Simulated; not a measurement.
# KZn4P3, r2SCAN: a self-consistent calculation at fixed positions

Program: an electronic-structure code (development build), plane waves with its own PAW datasets. The cell is a crystal's, with a point defect. It was generated, and needn't be a real material.

## Input

Lengths are in Å, energies in eV and positions fractional. Keys for the starting density, mixing and convergence are left out.

```yaml
crystal:
  lattice:
    - [4.09597, -0.000365, -0.001027]
    - [-2.048301, 3.540123, -0.003776]
    - [-0.002682, -2.37391, 11.552538]
  atoms:
    - { symbol: K, position: [0.495564, 0.996325, 0.495026] }
    - { symbol: Zn, position: [0.310545, 0.637246, 0.918373] }
    - { symbol: Zn, position: [0.727462, 0.41557, 0.096702] }
    - { symbol: P, position: [0.088675, 0.167428, 0.265745] }
    - { symbol: Zn, position: [0.900939, 0.838137, 0.746079] }
    - { symbol: P, position: [0.237095, 0.492243, 0.708709] }
    - { symbol: P, position: [0.734004, 0.528171, 0.295364] }
    - { symbol: Zn, position: [0.013177, 0.000773, 0.995453] }
kpoints:
  mp_grid: { grid: [5, 5, 2], shift: [0.0, 0.5, 0.5] }
magnetization:
  spin_polarized: false
scf:
  occupations: { method: fermi_dirac }
  lower_state_search: "off"
hamiltonian:
  pseudopotentials: { kind: paw }
  xc: r2scan
basis:
  ecutwfc: 500
```

## Result

- Free energy: -17122.9313 eV per cell, -2140.3664 eV per atom (its zero depends on the PAW datasets)
- Energy extrapolated to zero smearing: -17122.8847 eV per cell
- Valence electrons: 72
- k-points at the start of the run: 25
- Spin: not polarised

Electrons near each atom are the smooth valence density's integral over a sphere (radii in Å: K 1.40, Zn 1.40, P 1.39). The spheres may overlap, only waves up to 11 Å⁻¹ are summed, and the values aren't ionic charges.

| Atom | Electrons |
|---|---|
| K 1 | 7.85 |
| Zn 2 | 11.30 |
| Zn 3 | 11.23 |
| P 4 | 4.48 |
| Zn 5 | 11.33 |
| P 6 | 4.55 |
| P 7 | 4.66 |
| Zn 8 | 11.34 |

Long-wave Fourier components of the smooth valence density, as the integral over the cell of the density times exp(-iG·r), in electrons:

| h k l | d, Å | Re | Im |
|---|---|---|---|
| 0 0 1 | 11.550 | 19.6 | 6.19 |
| 0 0 2 | 5.775 | 6.34 | 0.55 |
| 0 0 3 | 3.850 | 6.99 | -6.63 |
| 1 -1 0 | 3.527 | 6.71 | -3.35 |
| 1 0 0 | 3.526 | 8.05 | 3.67 |
| 0 1 -1 | 3.522 | 8.12 | -3.19 |
| 1 0 -1 | 3.474 | 3.04 | -5.94 |
| 1 -1 1 | 3.474 | -0.94 | 5.41 |
| 0 1 0 | 3.467 | 2.26 | 8.39 |
| 1 -1 -1 | 3.280 | 15.5 | -6.55 |
| 0 1 -2 | 3.280 | 16.0 | -6.87 |
| 1 0 1 | 3.279 | 16.9 | 4.66 |
| 1 0 -2 | 3.158 | -20.6 | -4.34 |
| 1 -1 2 | 3.158 | -22.2 | 2.82 |

This state isn't known to be the ground state.
